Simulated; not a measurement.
# O2Ho2Se, a composed functional: a self-consistent calculation at fixed positions

Program: an electronic-structure code (development build), plane waves with its own PAW datasets. The cell is a known structure type with other elements put in, at an estimated volume. It was generated, and needn't be a real material.

## Input

Lengths are in Å, energies in eV and positions fractional. Keys for the starting density, mixing and convergence are left out.

```yaml
crystal:
  lattice:
    - [3.815384, 0.0, 0.0]
    - [-1.907692, 3.304222, 0.0]
    - [0.0, 0.0, 6.784583]
  atoms:
    - { symbol: O, position: [0.3333, 0.6667, 0.62] }
    - { symbol: O, position: [0.6667, 0.3333, 0.38] }
    - { symbol: Ho, position: [0.3333, 0.6667, 0.29], spin: 4.0 }
    - { symbol: Ho, position: [0.6667, 0.3333, 0.71], spin: -4.0 }
    - { symbol: Se, position: [0.0, 0.0, 0.0] }
kpoints:
  mp_grid: { grid: [5, 5, 3], shift: [0, 0, 0] }
magnetization:
  spin_polarized: true
scf:
  occupations: { method: fermi_dirac, width: 0.0213 }
hamiltonian:
  pseudopotentials: { kind: paw }
  xc: { exchange: pbesol, correlation: pbesol, exx: { coeff: 0.101 } }
basis:
  ecutwfc: 420
```

## Result

- Free energy: -29003.0272 eV per cell, -5800.6054 eV per atom (its zero depends on the PAW datasets)
- Energy extrapolated to zero smearing: -29003.0272 eV per cell
- Valence electrons: 70
- k-points at the start of the run: 24
- Spin: collinear
- Total spin moment of the cell: about 0.0 μB

Electrons near each atom are the smooth valence density's integral over a sphere (radii in Å: O 0.95, Ho 1.40, Se 1.40). The spheres may overlap, only waves up to 11 Å⁻¹ are summed, and the values aren't ionic charges. The spin moments are the program's own, from other spheres that don't overlap.

| Atom | Electrons | Spin moment, μB |
|---|---|---|
| O 1 | 5.72 | 0.00 |
| O 2 | 5.72 | 0.00 |
| Ho 3 | 18.89 | 3.91 |
| Ho 4 | 18.89 | -3.91 |
| Se 5 | 15.22 | 0.00 |

Long-wave Fourier components of the smooth valence density, as its integral over the cell times exp(-iG·r), in electrons:

| h k l | d, Å | Re | Im |
|---|---|---|---|
| 0 0 1 | 6.785 | -2.89 | 0.00 |
| 0 0 2 | 3.392 | -13.0 | 0.00 |
| 1 0 0 | 3.304 | -7.56 | 0.00 |
| 0 1 0 | 3.304 | -7.56 | 0.00 |
| 1 -1 0 | 3.304 | -7.58 | 0.00 |
| 1 0 1 | 2.971 | 0.56 | 0.00 |
| 1 0 -1 | 2.971 | 34.5 | 0.00 |
| 0 1 1 | 2.971 | 34.5 | 0.00 |
| 0 1 -1 | 2.971 | 0.56 | 0.00 |
| 1 -1 1 | 2.971 | 34.5 | 0.00 |
| 1 -1 -1 | 2.971 | 0.57 | 0.00 |
| 1 0 2 | 2.367 | 21.4 | 0.00 |
| 1 0 -2 | 2.367 | 15.7 | 0.00 |
| 0 1 2 | 2.367 | 15.7 | 0.00 |

This state isn't known to be the ground state. An open f shell has many self-consistent states, and a run often ends in a higher one.
